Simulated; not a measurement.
# Rh4Ho4, PBE: a self-consistent calculation at fixed positions

Program: an electronic-structure code (development build), plane waves with its own PAW datasets. The cell is strained, with displaced atoms. It was generated, and needn't be a real material.

## Input

Lengths are in Å, energies in eV and positions fractional. Keys for the starting density, mixing and convergence are left out.

```yaml
crystal:
  lattice:
    - [3.225342, 3.252341, -3.261559]
    - [-3.27294, 3.256796, 3.218416]
    - [3.280888, -0.04537, 3.271735]
  atoms:
    - { symbol: Rh, position: [0.25677, 0.27931, 0.476268] }
    - { symbol: Rh, position: [0.758073, 0.763305, 0.500596] }
    - { symbol: Rh, position: [0.479982, 0.000202, 0.005314] }
    - { symbol: Rh, position: [0.023488, 0.52441, 0.993108] }
    - { symbol: Ho, position: [0.000194, 0.000333, 0.012522] }
    - { symbol: Ho, position: [0.501696, 0.494138, 0.973537] }
    - { symbol: Ho, position: [0.772923, 0.250206, 0.494132] }
    - { symbol: Ho, position: [0.224039, 0.757347, 0.475956] }
kpoints:
  mp_grid: { grid: [4, 4, 4], shift: [0.5, 0.5, 0.5] }
magnetization:
  spin_polarized: false
scf:
  occupations: { method: fermi_dirac }
  lower_state_search: "off"
hamiltonian:
  pseudopotentials: { kind: paw }
  xc: pbe
basis:
  ecutwfc: 420
```

## Result

- Free energy: -70883.1856 eV per cell, -8860.3982 eV per atom (its zero depends on the PAW datasets)
- Energy extrapolated to zero smearing: -70881.9611 eV per cell
- Valence electrons: 152
- k-points at the start of the run: 32
- Spin: not polarised

Electrons near each atom are the smooth valence density's integral over a sphere (radii in Å: Rh 1.40, Ho 1.40). The spheres may overlap, only waves up to 11 Å⁻¹ are summed, and the values aren't ionic charges.

| Atom | Electrons |
|---|---|
| Rh 1 | 16.44 |
| Rh 2 | 16.43 |
| Rh 3 | 16.39 |
| Rh 4 | 16.46 |
| Ho 5 | 19.36 |
| Ho 6 | 19.30 |
| Ho 7 | 19.30 |
| Ho 8 | 19.40 |

Long-wave Fourier components of the smooth valence density, as its integral over the cell times exp(-iG·r), in electrons:

| h k l | d, Å | Re | Im |
|---|---|---|---|
| 0 1 0 | 5.311 | -0.46 | 1.70 |
| 1 0 0 | 5.306 | 5.56 | -3.78 |
| 0 0 1 | 4.633 | 0.05 | -3.61 |
| 1 -1 0 | 4.588 | 0.49 | -1.34 |
| 0 1 -1 | 3.522 | 0.94 | 5.49 |
| 1 0 -1 | 3.515 | -1.04 | -0.37 |
| 1 0 1 | 3.465 | -8.04 | -6.55 |
| 0 1 1 | 3.461 | 0.73 | -3.21 |
| 1 -1 1 | 3.265 | 10.9 | -1.15 |
| 1 -1 -1 | 3.256 | 11.0 | -5.40 |
| 1 1 0 | 3.254 | 12.2 | 6.05 |
| 1 -2 0 | 2.769 | -7.10 | 0.66 |
| 2 -1 0 | 2.768 | -7.30 | 4.34 |
| 1 1 -1 | 2.688 | -0.01 | -1.19 |

This state isn't known to be the ground state.
